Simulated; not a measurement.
# DyBa7F16, r2SCAN: a self-consistent calculation at fixed positions

Program: an electronic-structure code (development build), plane waves with its own PAW datasets. The cell is a crystal's, with a point defect. It was generated, and needn't be a real material.

## Input

Lengths are in Å, energies in eV and positions fractional. Keys for the starting density, mixing and convergence are left out.

```yaml
crystal:
  lattice:
    - [0.0, 6.29069989, 6.29069989]
    - [6.29069989, 0.0, 6.29069989]
    - [6.29069989, 6.29069989, 0.0]
  atoms:
    - { symbol: Dy, position: [0.0, 0.0, 0.0], spin: 4.0 }
    - { symbol: Ba, position: [0.0, 0.0, 0.5] }
    - { symbol: Ba, position: [0.0, 0.5, 0.0] }
    - { symbol: Ba, position: [0.0, 0.5, 0.5] }
    - { symbol: Ba, position: [0.5, 0.0, 0.0] }
    - { symbol: Ba, position: [0.5, 0.0, 0.5] }
    - { symbol: Ba, position: [0.5, 0.5, 0.0] }
    - { symbol: Ba, position: [0.5, 0.5, 0.5] }
    - { symbol: F, position: [0.125, 0.125, 0.125] }
    - { symbol: F, position: [0.125, 0.125, 0.625] }
    - { symbol: F, position: [0.125, 0.625, 0.125] }
    - { symbol: F, position: [0.125, 0.625, 0.625] }
    - { symbol: F, position: [0.625, 0.125, 0.125] }
    - { symbol: F, position: [0.625, 0.125, 0.625] }
    - { symbol: F, position: [0.625, 0.625, 0.125] }
    - { symbol: F, position: [0.625, 0.625, 0.625] }
    - { symbol: F, position: [0.375, 0.375, 0.375] }
    - { symbol: F, position: [0.375, 0.375, 0.875] }
    - { symbol: F, position: [0.375, 0.875, 0.375] }
    - { symbol: F, position: [0.375, 0.875, 0.875] }
    - { symbol: F, position: [0.875, 0.375, 0.375] }
    - { symbol: F, position: [0.875, 0.375, 0.875] }
    - { symbol: F, position: [0.875, 0.875, 0.375] }
    - { symbol: F, position: [0.875, 0.875, 0.875] }
kpoints:
  mp_grid: { grid: [3, 3, 3], shift: [0.0, 0.0, 0.0] }
magnetization:
  spin_polarized: true
scf:
  occupations: { method: fermi_dirac }
hamiltonian:
  pseudopotentials: { kind: paw }
  xc: r2scan
basis:
  ecutwfc: 500
```

## Result

- Free energy: -65377.6786 eV per cell, -2724.0699 eV per atom (its zero depends on the PAW datasets)
- Energy extrapolated to zero smearing: -65377.6501 eV per cell
- Valence electrons: 202
- k-points at the start of the run: 14 (the crystal's symmetry wasn't imposed)
- Spin: collinear

Electrons near each atom are the smooth valence density's integral over a sphere (radii in Å: Dy 1.40, Ba 1.40, F 0.96). The spheres may overlap, only waves up to 11 Å⁻¹ are summed, and the values aren't ionic charges. The spin moments are the program's own, from other spheres that don't overlap.

| Atom | Electrons | Spin moment, μB |
|---|---|---|
| Dy 1 | 17.70 | 4.08 |
| Ba 2 | 7.33 | 0.00 |
| Ba 3 | 7.33 | 0.00 |
| Ba 4 | 7.33 | 0.00 |
| Ba 5 | 7.33 | 0.00 |
| Ba 6 | 7.33 | 0.00 |
| Ba 7 | 7.33 | 0.00 |
| Ba 8 | 7.32 | 0.00 |
| F 9 | 6.72 | 0.00 |
| F 10 | 6.72 | 0.00 |
| F 11 | 6.71 | 0.00 |
| F 12 | 6.72 | 0.00 |
| F 13 | 6.72 | 0.00 |
| F 14 | 6.72 | 0.00 |
| F 15 | 6.72 | 0.00 |
| F 16 | 6.72 | 0.00 |
| F 17 | 6.72 | 0.00 |
| F 18 | 6.72 | 0.00 |
| F 19 | 6.72 | 0.00 |
| F 20 | 6.72 | 0.00 |
| F 21 | 6.72 | 0.00 |
| F 22 | 6.71 | 0.00 |
| F 23 | 6.72 | 0.00 |
| F 24 | 6.72 | 0.00 |

Long-wave Fourier components of the smooth valence density, as its integral over the cell times exp(-iG·r), in electrons:

| h k l | d, Å | Re | Im |
|---|---|---|---|
| 0 1 0 | 7.264 | 9.96 | 0.00 |
| 1 0 0 | 7.264 | 9.96 | 0.00 |
| 1 1 1 | 7.264 | 9.96 | 0.00 |
| 0 0 1 | 7.264 | 9.96 | 0.00 |
| 0 1 1 | 6.291 | 9.97 | 0.00 |
| 1 0 1 | 6.291 | 9.97 | 0.00 |
| 1 1 0 | 6.291 | 9.97 | 0.00 |
| 1 1 2 | 4.448 | 9.82 | 0.00 |
| 1 -1 0 | 4.448 | 9.82 | 0.00 |
| 0 1 -1 | 4.448 | 9.82 | 0.00 |
| 1 0 -1 | 4.448 | 9.82 | 0.00 |
| 1 2 1 | 4.448 | 9.82 | 0.00 |
| 2 1 1 | 4.448 | 9.82 | 0.00 |
| 0 2 1 | 3.793 | 9.72 | 0.00 |

This state isn't known to be the ground state. An open f shell has many self-consistent states, and a run often ends in a higher one.
